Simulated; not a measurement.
# Sb2TeSe2, B3LYP5: a self-consistent calculation at fixed positions

Program: an electronic-structure code (development build), plane waves with its own PAW datasets. The cell is strained, with displaced atoms. It was generated, and needn't be a real material.

## Input

Lengths are in Å, energies in eV and positions fractional. Keys for the starting density, mixing and convergence are left out.

```yaml
crystal:
  lattice:
    - [1.990591, 3.658262, 0.019779]
    - [-2.105522, 3.724618, 0.053492]
    - [-0.042298, -2.359814, 9.873029]
  atoms:
    - { symbol: Sb, position: [0.374388, 0.376884, 0.167651] }
    - { symbol: Sb, position: [0.618707, 0.609435, 0.802254] }
    - { symbol: Te, position: [0.204647, 0.145024, 0.640995] }
    - { symbol: Se, position: [0.718223, 0.771276, 0.335373] }
    - { symbol: Se, position: [0.031547, 0.964903, 0.969812] }
kpoints:
  mp_grid: { grid: [4, 4, 1], shift: [0, 0, 0] }
magnetization:
  spin_polarized: false
scf:
  occupations: { method: fermi_dirac }
hamiltonian:
  pseudopotentials: { kind: paw }
  xc: b3lyp5
basis:
  ecutwfc: 420
```

## Result

The hybrid ran on the mesh above. Its free energy and density were then corrected to a 5×5×2 mesh, by adding the change that a BLYP run showed between the two meshes.

- Free energy: -30927.2730 eV per cell, -6185.4546 eV per atom (its zero depends on the PAW datasets)
- Valence electrons: 78
- k-points at the start of the run: 10
- Spin: not polarised

Electrons near each atom are the smooth valence density's integral over a sphere (radii in Å: Sb 1.40, Te 1.40, Se 1.40). The spheres may overlap, only waves up to 11 Å⁻¹ are summed, and the values aren't ionic charges.

| Atom | Electrons |
|---|---|
| Sb 1 | 12.78 |
| Sb 2 | 13.04 |
| Te 3 | 14.20 |
| Se 4 | 14.83 |
| Se 5 | 15.01 |

Long-wave Fourier components of the smooth valence density, as the integral over the cell of the density times exp(-iG·r), in electrons:

| h k l | d, Å | Re | Im |
|---|---|---|---|
| 0 0 1 | 9.895 | 9.16 | 2.48 |
| 0 0 2 | 4.947 | -11.8 | 1.62 |
| 1 1 -1 | 3.652 | -1.67 | -1.03 |
| 0 1 0 | 3.612 | 5.10 | 5.41 |
| 1 1 0 | 3.597 | -4.82 | -9.23 |
| 1 0 0 | 3.507 | -1.88 | -1.19 |
| 0 1 -1 | 3.506 | -3.78 | -4.28 |
| 1 0 -1 | 3.440 | -0.92 | -8.71 |
| 0 0 3 | 3.298 | 12.9 | 5.43 |
| 0 1 1 | 3.291 | 4.82 | 4.98 |
| 1 1 -2 | 3.278 | 9.98 | 4.15 |
| 1 0 1 | 3.185 | 10.5 | 2.34 |
| 1 1 1 | 3.162 | 43.0 | 15.7 |
| 0 1 -2 | 3.064 | 43.6 | -3.53 |

This state isn't known to be the ground state.
